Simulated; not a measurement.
# Pd2YbSi2, a composed functional: a self-consistent calculation at fixed positions

Program: an electronic-structure code (development build), plane waves with its own PAW datasets. The cell is a known structure type with other elements put in, at an estimated volume. It was generated, and needn't be a real material.

## Input

Lengths are in Å, energies in eV and positions fractional. Keys for the starting density, mixing and convergence are left out.

```yaml
crystal:
  lattice:
    - [0.0, 4.108347, 0.0]
    - [4.108347, 0.0, 0.0]
    - [2.054174, 2.054174, -4.932417]
  atoms:
    - { symbol: Pd, position: [0.75, 0.25, 0.5], spin: 1.0 }
    - { symbol: Pd, position: [0.25, 0.75, 0.5], spin: 1.0 }
    - { symbol: Yb, position: [0.0, 0.0, 0.0], spin: 1.0 }
    - { symbol: Si, position: [0.375, 0.375, 0.25] }
    - { symbol: Si, position: [0.625, 0.625, 0.75] }
kpoints:
  mp_grid: { grid: [3, 3, 2], shift: [0, 0, 0] }
magnetization:
  spin_polarized: true
scf:
  occupations: { method: fermi_dirac }
hamiltonian:
  pseudopotentials: { kind: paw }
  xc:
    exchange: pbe
    correlation: pbe
    exx: [{ coeff: 0.167, omega: 1.175 }, { coeff: 0.14 }]
basis:
  ecutwfc: 420
```

## Result

The hybrid ran on the mesh above. Its free energy and density were then corrected to a 5×5×4 mesh, by adding the change that a PBE run showed between the two meshes.

- Free energy: -29017.7369 eV per cell, -5803.5474 eV per atom (its zero depends on the PAW datasets)
- Valence electrons: 68
- k-points at the start of the run: 8
- Spin: collinear
- Total spin moment of the cell: about 0.3 μB

Electrons near each atom are the smooth valence density's integral over a sphere (radii in Å: Pd 1.40, Yb 1.40, Si 1.40). The spheres may overlap, only waves up to 11 Å⁻¹ are summed, and the values aren't ionic charges. The spin moments are the program's own, from other spheres that don't overlap.

| Atom | Electrons | Spin moment, μB |
|---|---|---|
| Pd 1 | 17.70 | 0.04 |
| Pd 2 | 17.70 | 0.04 |
| Yb 3 | 22.08 | 0.06 |
| Si 4 | 3.76 | 0.02 |
| Si 5 | 3.76 | 0.02 |

Long-wave Fourier components of the smooth valence density, as its integral over the cell times exp(-iG·r), in electrons:

| h k l | d, Å | Re | Im |
|---|---|---|---|
| 0 0 1 | 4.932 | -9.93 | 0.00 |
| 0 1 0 | 3.793 | 16.0 | 0.00 |
| 1 0 0 | 3.793 | 16.0 | 0.00 |
| 0 1 1 | 3.793 | 16.0 | 0.00 |
| 1 0 1 | 3.793 | 16.0 | 0.00 |
| 1 -1 0 | 2.905 | -4.65 | 0.00 |
| 1 1 1 | 2.905 | -4.63 | 0.00 |
| 0 1 2 | 2.567 | 15.7 | 0.00 |
| 0 1 -1 | 2.567 | 15.7 | 0.00 |
| 1 0 2 | 2.567 | 15.7 | 0.00 |
| 1 0 -1 | 2.567 | 15.7 | 0.00 |
| 1 1 0 | 2.503 | 34.3 | 0.00 |
| 1 1 2 | 2.503 | 34.3 | 0.00 |
| 1 -1 1 | 2.503 | 34.3 | 0.00 |

This state isn't known to be the ground state.
